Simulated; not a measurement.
# BInTm3, PBE: a self-consistent calculation at fixed positions

Program: an electronic-structure code (development build), plane waves with its own PAW datasets. The cell is a known structure type with other elements put in, then strained and with its atoms displaced. It was generated, and needn't be a real material.

## Input

Lengths are in Å, energies in eV and positions fractional. Keys for the starting density, mixing and convergence are left out.

```yaml
crystal:
  lattice:
    - [4.781483, -2.5e-05, 0.002971]
    - [-2.5e-05, 4.78166, -0.000427]
    - [0.002971, -0.000427, 4.780771]
  atoms:
    - { symbol: B, position: [0.513521, 0.506233, 0.495118] }
    - { symbol: In, position: [0.013705, 0.994044, 0.999214] }
    - { symbol: Tm, position: [0.994088, 0.516881, 0.515067] }
    - { symbol: Tm, position: [0.520787, 0.99044, 0.484306] }
    - { symbol: Tm, position: [0.51343, 0.508709, 0.007886] }
kpoints:
  mp_grid: { grid: [4, 4, 4], shift: [0.5, 0.0, 0.5] }
magnetization:
  spin_polarized: false
scf:
  occupations: { method: fermi_dirac }
  lower_state_search: "off"
hamiltonian:
  pseudopotentials: { kind: paw }
  xc: pbe
basis:
  ecutwfc: 420
```

## Result

- Free energy: -44487.9942 eV per cell, -8897.5988 eV per atom (its zero depends on the PAW datasets)
- Energy extrapolated to zero smearing: -44487.5083 eV per cell
- Valence electrons: 85
- k-points at the start of the run: 32
- Spin: not polarised

Electrons near each atom are the smooth valence density's integral over a sphere (radii in Å: B 1.15, In 1.40, Tm 1.40). The spheres may overlap, only waves up to 11 Å⁻¹ are summed, and the values aren't ionic charges.

| Atom | Electrons |
|---|---|
| B 1 | 2.99 |
| In 2 | 11.51 |
| Tm 3 | 21.07 |
| Tm 4 | 21.07 |
| Tm 5 | 21.06 |

Long-wave Fourier components of the smooth valence density, as its integral over the cell times exp(-iG·r), in electrons:

| h k l | d, Å | Re | Im |
|---|---|---|---|
| 0 1 0 | 4.782 | -11.3 | 4.77 |
| 1 0 0 | 4.782 | -11.2 | 4.20 |
| 0 0 1 | 4.781 | -11.2 | -1.07 |
| 1 0 1 | 3.383 | -6.49 | 1.88 |
| 0 1 -1 | 3.381 | -6.61 | 0.66 |
| 1 -1 0 | 3.381 | -6.21 | -0.83 |
| 1 1 0 | 3.381 | -6.72 | -0.65 |
| 0 1 1 | 3.381 | -6.65 | -3.90 |
| 1 0 -1 | 3.379 | -6.96 | -6.42 |
| 1 -1 1 | 2.762 | 50.5 | -2.65 |
| 1 1 1 | 2.761 | 50.1 | -4.99 |
| 1 1 -1 | 2.760 | 50.3 | -3.61 |
| 1 -1 -1 | 2.759 | 49.5 | -1.23 |
| 0 2 0 | 2.391 | 47.0 | -2.40 |

This state isn't known to be the ground state.
